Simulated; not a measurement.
# Li4Tl2Mg2, PBE: a self-consistent calculation at fixed positions

Program: an electronic-structure code (development build), plane waves with its own PAW datasets. The cell is strained, with displaced atoms. It was generated, and needn't be a real material.

## Input

Lengths are in Å, energies in eV and positions fractional. Keys for the starting density, mixing and convergence are left out.

```yaml
crystal:
  lattice:
    - [-3.425586, 6.883296, 3.352089]
    - [3.314068, -0.032928, 3.306429]
    - [3.263111, 3.351397, 0.018029]
  atoms:
    - { symbol: Li, position: [0.113616, 0.372424, 0.29905] }
    - { symbol: Li, position: [0.620279, 0.936091, 0.263312] }
    - { symbol: Li, position: [0.378158, 0.113332, 0.748047] }
    - { symbol: Li, position: [0.876055, 0.644264, 0.74774] }
    - { symbol: Tl, position: [0.249637, 0.743639, 0.514975] }
    - { symbol: Tl, position: [0.737278, 0.239915, 0.487198] }
    - { symbol: Mg, position: [0.010119, 0.990104, 0.000828] }
    - { symbol: Mg, position: [0.506221, 0.514406, 0.982251] }
kpoints:
  mp_grid: { grid: [3, 5, 5], shift: [0.5, 0.5, 0.5] }
magnetization:
  spin_polarized: false
scf:
  occupations: { method: fermi_dirac }
  lower_state_search: "off"
hamiltonian:
  pseudopotentials: { kind: paw }
  xc: pbe
basis:
  ecutwfc: 420
```

## Result

- Free energy: -27555.9129 eV per cell, -3444.4891 eV per atom (its zero depends on the PAW datasets)
- Energy extrapolated to zero smearing: -27555.8731 eV per cell
- Valence electrons: 58
- k-points at the start of the run: 38
- Spin: not polarised

Electrons near each atom are the smooth valence density's integral over a sphere (radii in Å: Li 1.40, Tl 1.40, Mg 1.40). The spheres may overlap, only waves up to 11 Å⁻¹ are summed, and the values aren't ionic charges.

| Atom | Electrons |
|---|---|
| Li 1 | 2.76 |
| Li 2 | 2.87 |
| Li 3 | 2.78 |
| Li 4 | 2.74 |
| Tl 5 | 11.36 |
| Tl 6 | 11.38 |
| Mg 7 | 8.85 |
| Mg 8 | 8.86 |

Long-wave Fourier components of the smooth valence density, as its integral over the cell times exp(-iG·r), in electrons:

| h k l | d, Å | Re | Im |
|---|---|---|---|
| 1 0 0 | 7.834 | -0.87 | -0.15 |
| 1 0 1 | 4.035 | 2.01 | -0.74 |
| 0 1 0 | 3.998 | 1.03 | 0.80 |
| 0 1 1 | 3.976 | -2.42 | 0.35 |
| 2 0 0 | 3.917 | -1.26 | -3.04 |
| 1 -1 0 | 3.882 | -2.82 | -0.57 |
| 1 1 1 | 3.832 | -0.18 | -1.91 |
| 0 0 1 | 3.805 | -2.53 | 1.06 |
| 2 0 1 | 3.403 | 22.3 | 0.86 |
| 1 -1 -1 | 3.315 | 22.5 | -3.05 |
| 1 1 0 | 3.309 | 22.1 | 1.11 |
| 2 -1 0 | 3.120 | 1.65 | -1.41 |
| 2 1 1 | 3.079 | 2.00 | 0.45 |
| 1 0 -1 | 3.025 | -1.03 | 0.89 |

This state isn't known to be the ground state.
